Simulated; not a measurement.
# Ba2In2Cl2O5, PBE with spin-orbit coupling: a self-consistent calculation at fixed positions

Program: an electronic-structure code (development build), plane waves with its own PAW datasets. The cell is a crystal's, with a point defect. It was generated, and needn't be a real material.

## Input

Lengths are in Å, energies in eV and positions fractional. Keys for the starting density, mixing and convergence are left out.

```yaml
crystal:
  lattice:
    - [0.011139, 4.179818, 0.002403]
    - [4.205399, 0.011139, -0.012115]
    - [2.143918, 2.088406, -12.598508]
  atoms:
    - { symbol: Ba, position: [0.497084, 0.479416, 0.00276] }
    - { symbol: Ba, position: [0.326379, 0.299795, 0.331649] }
    - { symbol: In, position: [0.061895, 0.071374, 0.846494] }
    - { symbol: In, position: [0.930967, 0.929244, 0.177069] }
    - { symbol: Cl, position: [0.225617, 0.206272, 0.595191] }
    - { symbol: Cl, position: [0.784754, 0.820528, 0.396743] }
    - { symbol: O, position: [0.596901, 0.096937, 0.81678] }
    - { symbol: O, position: [0.102304, 0.601446, 0.811275] }
    - { symbol: O, position: [0.404988, 0.948136, 0.184648] }
    - { symbol: O, position: [0.885492, 0.419961, 0.178651] }
    - { symbol: O, position: [0.984052, 0.001139, 0.003395] }
kpoints:
  mp_grid: { grid: [5, 4, 2], shift: [0.5, 0.5, 0.5] }
magnetization:
  noncollinear: true
  spin_orbit: true
scf:
  occupations: { method: fermi_dirac }
hamiltonian:
  pseudopotentials: { kind: paw_fr }
  xc: pbe
basis:
  ecutwfc: 420
```

## Result

- Free energy: -28108.1475 eV per cell, -2555.2861 eV per atom (its zero depends on the PAW datasets)
- Energy extrapolated to zero smearing: -28107.9692 eV per cell
- Valence electrons: 90
- k-points at the start of the run: 20
- Spin: spinor wavefunctions, with every site's spin moment under 0.01 μB

Electrons near each atom are the smooth valence density's integral over a sphere (radii in Å: Ba 1.40, In 1.40, Cl 1.28, O 0.95). The spheres may overlap, only waves up to 11 Å⁻¹ are summed, and the values aren't ionic charges.

| Atom | Electrons |
|---|---|
| Ba 1 | 7.34 |
| Ba 2 | 7.42 |
| In 3 | 11.79 |
| In 4 | 11.79 |
| Cl 5 | 5.98 |
| Cl 6 | 6.27 |
| O 7 | 5.49 |
| O 8 | 5.46 |
| O 9 | 5.68 |
| O 10 | 5.65 |
| O 11 | 5.68 |

Long-wave Fourier components of the smooth valence density, as its integral over the cell times exp(-iG·r), in electrons:

| h k l | d, Å | Re | Im |
|---|---|---|---|
| 0 0 1 | 12.594 | 21.8 | -9.36 |
| 0 0 2 | 6.297 | -12.9 | 6.96 |
| 0 0 3 | 4.198 | -19.0 | 3.25 |
| 0 1 1 | 4.152 | 13.4 | 0.92 |
| 0 1 0 | 4.144 | 19.0 | -6.87 |
| 1 0 0 | 4.124 | 15.7 | -3.55 |
| 1 0 1 | 4.123 | 16.4 | 4.77 |
| 0 1 2 | 3.769 | -3.99 | 1.22 |
| 0 1 -1 | 3.751 | 0.23 | 1.19 |
| 1 0 -1 | 3.743 | 0.02 | 1.18 |
| 1 0 2 | 3.740 | -3.48 | 0.64 |
| 0 1 3 | 3.237 | -6.35 | 0.51 |
| 0 1 -2 | 3.219 | -6.47 | -0.60 |
| 1 0 -2 | 3.219 | -6.07 | 1.17 |

A later search on this cell and these settings reached a state 15 meV per atom lower, so the state above isn't the ground state.
